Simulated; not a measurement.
# H3CaNi, r2SCAN: a self-consistent calculation at fixed positions

Program: an electronic-structure code (development build), plane waves with its own PAW datasets. The cell is strained, with displaced atoms. It was generated, and needn't be a real material.

## Input

Lengths are in Å, energies in eV and positions fractional. Keys for the starting density, mixing and convergence are left out.

```yaml
crystal:
  lattice:
    - [3.464009, -0.050689, 0.037158]
    - [-0.050689, 3.42271, -0.008922]
    - [0.037158, -0.008922, 3.407037]
  atoms:
    - { symbol: H, position: [0.463842, 0.981241, 0.00302] }
    - { symbol: H, position: [0.998354, 0.483932, 0.984782] }
    - { symbol: H, position: [0.993825, 0.992726, 0.480719] }
    - { symbol: Ca, position: [0.484937, 0.490721, 0.495368] }
    - { symbol: Ni, position: [0.98508, 0.025691, 0.997134] }
kpoints:
  mp_grid: { grid: [5, 5, 5], shift: [0.0, 0.0, 0.5] }
magnetization:
  spin_polarized: false
scf:
  occupations: { method: fermi_dirac }
  lower_state_search: "off"
hamiltonian:
  pseudopotentials: { kind: paw }
  xc: r2scan
basis:
  ecutwfc: 500
```

## Result

- Free energy: -7717.1801 eV per cell, -1543.4360 eV per atom (its zero depends on the PAW datasets)
- Energy extrapolated to zero smearing: -7717.1610 eV per cell
- Valence electrons: 31
- k-points at the start of the run: 63
- Spin: not polarised

Electrons near each atom are the smooth valence density's integral over a sphere (radii in Å: H 0.66, Ca 1.40, Ni 1.38). The spheres may overlap, only waves up to 11 Å⁻¹ are summed, and the values aren't ionic charges.

| Atom | Electrons |
|---|---|
| H 1 | 0.71 |
| H 2 | 0.73 |
| H 3 | 0.72 |
| Ca 4 | 8.58 |
| Ni 5 | 18.23 |

Long-wave Fourier components of the smooth valence density, as its integral over the cell times exp(-iG·r), in electrons:

| h k l | d, Å | Re | Im |
|---|---|---|---|
| 1 0 0 | 3.462 | 9.02 | 0.63 |
| 0 1 0 | 3.422 | 8.83 | -2.69 |
| 0 0 1 | 3.406 | 9.00 | 0.04 |
| 1 -1 0 | 2.470 | 15.9 | 3.27 |
| 1 0 1 | 2.455 | 16.2 | 1.77 |
| 0 1 -1 | 2.420 | 15.9 | -1.92 |
| 0 1 1 | 2.408 | 15.9 | -1.51 |
| 1 0 -1 | 2.402 | 16.0 | 1.06 |
| 1 1 0 | 2.399 | 15.9 | -0.37 |
| 1 -1 1 | 2.018 | 5.13 | 2.51 |
| 1 -1 -1 | 1.982 | 5.20 | 2.51 |
| 1 1 1 | 1.972 | 5.57 | -1.50 |
| 1 1 -1 | 1.951 | 5.48 | -1.47 |
| 2 0 0 | 1.731 | 12.8 | 2.42 |

This state isn't known to be the ground state.
